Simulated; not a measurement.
# Se4Cl4Nb2, a composed functional: a self-consistent calculation at fixed positions

Program: an electronic-structure code (development build), plane waves with its own PAW datasets. The cell is a known structure type with other elements put in, at an estimated volume. It was generated, and needn't be a real material.

## Input

Lengths are in Å, energies in eV and positions fractional. Keys for the starting density, mixing and convergence are left out.

```yaml
crystal:
  lattice:
    - [3.31036221, 5.64366758, 0.0]
    - [-3.24787619, 5.64366758, 0.0]
    - [-0.07420885, -3.10360579, 6.50369646]
  atoms:
    - { symbol: Se, position: [0.0388, 0.7434, 0.1332] }
    - { symbol: Se, position: [0.9612, 0.2566, 0.8668] }
    - { symbol: Cl, position: [0.6519, 0.582, 0.2301] }
    - { symbol: Cl, position: [0.3481, 0.418, 0.7699] }
    - { symbol: Se, position: [0.0907, 0.0785, 0.3254] }
    - { symbol: Se, position: [0.9093, 0.9215, 0.6746] }
    - { symbol: Nb, position: [0.2534, 0.8742, 0.0003] }
    - { symbol: Nb, position: [0.7466, 0.1258, 0.9997] }
    - { symbol: Cl, position: [0.5222, 0.8284, 0.77] }
    - { symbol: Cl, position: [0.4778, 0.1716, 0.23] }
kpoints:
  mp_grid: { grid: [3, 3, 3], shift: [0.5, 0.5, 0.0] }
magnetization:
  spin_polarized: false
scf:
  occupations: { method: fermi_dirac }
  lower_state_search: "off"
hamiltonian:
  pseudopotentials: { kind: paw }
  xc: { exchange: r2scan, correlation: pbe }
basis:
  ecutwfc: 500
```

## Result

- Free energy: -35382.3045 eV per cell, -3538.2305 eV per atom (its zero depends on the PAW datasets)
- Energy extrapolated to zero smearing: -35382.3044 eV per cell
- Valence electrons: 118
- k-points at the start of the run: 14
- Spin: not polarised

Electrons near each atom are the smooth valence density's integral over a sphere (radii in Å: Se 1.40, Cl 1.28, Nb 1.40). The spheres may overlap, only waves up to 11 Å⁻¹ are summed, and the values aren't ionic charges.

| Atom | Electrons |
|---|---|
| Se 1 | 15.30 |
| Se 2 | 15.30 |
| Cl 3 | 6.25 |
| Cl 4 | 6.25 |
| Se 5 | 15.26 |
| Se 6 | 15.26 |
| Nb 7 | 11.32 |
| Nb 8 | 11.32 |
| Cl 9 | 6.25 |
| Cl 10 | 6.25 |

Long-wave Fourier components of the smooth valence density, as the integral over the cell of the density times exp(-iG·r), in electrons:

| h k l | d, Å | Re | Im |
|---|---|---|---|
| 0 0 1 | 6.504 | 31.1 | 0.00 |
| 1 0 0 | 5.517 | 32.3 | 0.00 |
| 0 1 0 | 5.511 | 33.5 | 0.00 |
| 1 1 -1 | 5.257 | 14.5 | 0.00 |
| 1 1 0 | 5.093 | 27.4 | 0.00 |
| 1 0 -1 | 4.818 | 15.4 | 0.00 |
| 0 1 -1 | 4.769 | -2.96 | 0.00 |
| 0 1 1 | 3.803 | 5.37 | 0.00 |
| 1 0 1 | 3.782 | -5.35 | 0.00 |
| 1 1 -2 | 3.511 | -31.7 | 0.00 |
| 1 1 1 | 3.367 | 5.47 | 0.00 |
| 1 -1 0 | 3.279 | 10.6 | 0.00 |
| 2 1 -1 | 3.260 | 3.83 | 0.00 |
| 0 0 2 | 3.252 | -16.2 | 0.00 |

This state isn't known to be the ground state.
